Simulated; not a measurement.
# Al4Li2Ge2Ag, PBE: a self-consistent calculation at fixed positions

Program: an electronic-structure code (development build), plane waves with its own PAW datasets. The cell is a known structure type with other elements put in, at an estimated volume. It was generated, and needn't be a real material.

## Input

Lengths are in Å, energies in eV and positions fractional. Keys for the starting density, mixing and convergence are left out.

```yaml
crystal:
  lattice:
    - [0.0, 3.903294, 0.0]
    - [3.903294, 0.0, 0.0]
    - [1.951647, 1.951647, -9.130769]
  atoms:
    - { symbol: Al, position: [0.0672, 0.5672, 0.8656] }
    - { symbol: Al, position: [0.5672, 0.0672, 0.8656] }
    - { symbol: Al, position: [0.9328, 0.4328, 0.1344] }
    - { symbol: Al, position: [0.4328, 0.9328, 0.1344] }
    - { symbol: Li, position: [0.1864, 0.1864, 0.6272] }
    - { symbol: Li, position: [0.8136, 0.8136, 0.3728] }
    - { symbol: Ge, position: [0.3383, 0.3383, 0.3234] }
    - { symbol: Ge, position: [0.6617, 0.6617, 0.6766] }
    - { symbol: Ag, position: [0.0, 0.0, 0.0] }
kpoints:
  mp_grid: { grid: [5, 5, 2], shift: [0.0, 0.0, 0.0] }
magnetization:
  spin_polarized: false
scf:
  occupations: { method: gaussian, width: 0.217 }
  lower_state_search: "off"
hamiltonian:
  pseudopotentials: { kind: paw }
  xc: pbe
basis:
  ecutwfc: 420
```

## Result

- Free energy: -18737.5221 eV per cell, -2081.9469 eV per atom (its zero depends on the PAW datasets)
- Energy extrapolated to zero smearing: -18737.4938 eV per cell
- Valence electrons: 65
- k-points at the start of the run: 18
- Spin: not polarised

Electrons near each atom are the smooth valence density's integral over a sphere (radii in Å: Al 1.40, Li 1.40, Ge 1.40, Ag 1.40). The spheres may overlap, only waves up to 11 Å⁻¹ are summed, and the values aren't ionic charges.

| Atom | Electrons |
|---|---|
| Al 1 | 2.81 |
| Al 2 | 2.81 |
| Al 3 | 2.81 |
| Al 4 | 2.81 |
| Li 5 | 2.68 |
| Li 6 | 2.68 |
| Ge 7 | 13.10 |
| Ge 8 | 13.10 |
| Ag 9 | 19.29 |

Long-wave Fourier components of the smooth valence density, as its integral over the cell times exp(-iG·r), in electrons:

| h k l | d, Å | Re | Im |
|---|---|---|---|
| 0 0 1 | 9.131 | 9.02 | 0.00 |
| 0 0 2 | 4.565 | 0.67 | 0.00 |
| 0 1 0 | 3.817 | 4.62 | 0.00 |
| 0 1 1 | 3.817 | 4.62 | 0.00 |
| 1 0 0 | 3.817 | 4.62 | 0.00 |
| 1 0 1 | 3.817 | 4.62 | 0.00 |
| 0 1 2 | 3.286 | 30.1 | 0.00 |
| 0 1 -1 | 3.286 | 30.1 | 0.00 |
| 1 0 2 | 3.286 | 30.1 | 0.00 |
| 1 0 -1 | 3.286 | 30.1 | 0.00 |
| 0 0 3 | 3.044 | 32.8 | 0.00 |
| 1 1 1 | 2.760 | 32.3 | 0.00 |
| 1 -1 0 | 2.760 | 32.3 | 0.00 |
| 0 1 3 | 2.667 | 8.10 | 0.00 |

This state isn't known to be the ground state.
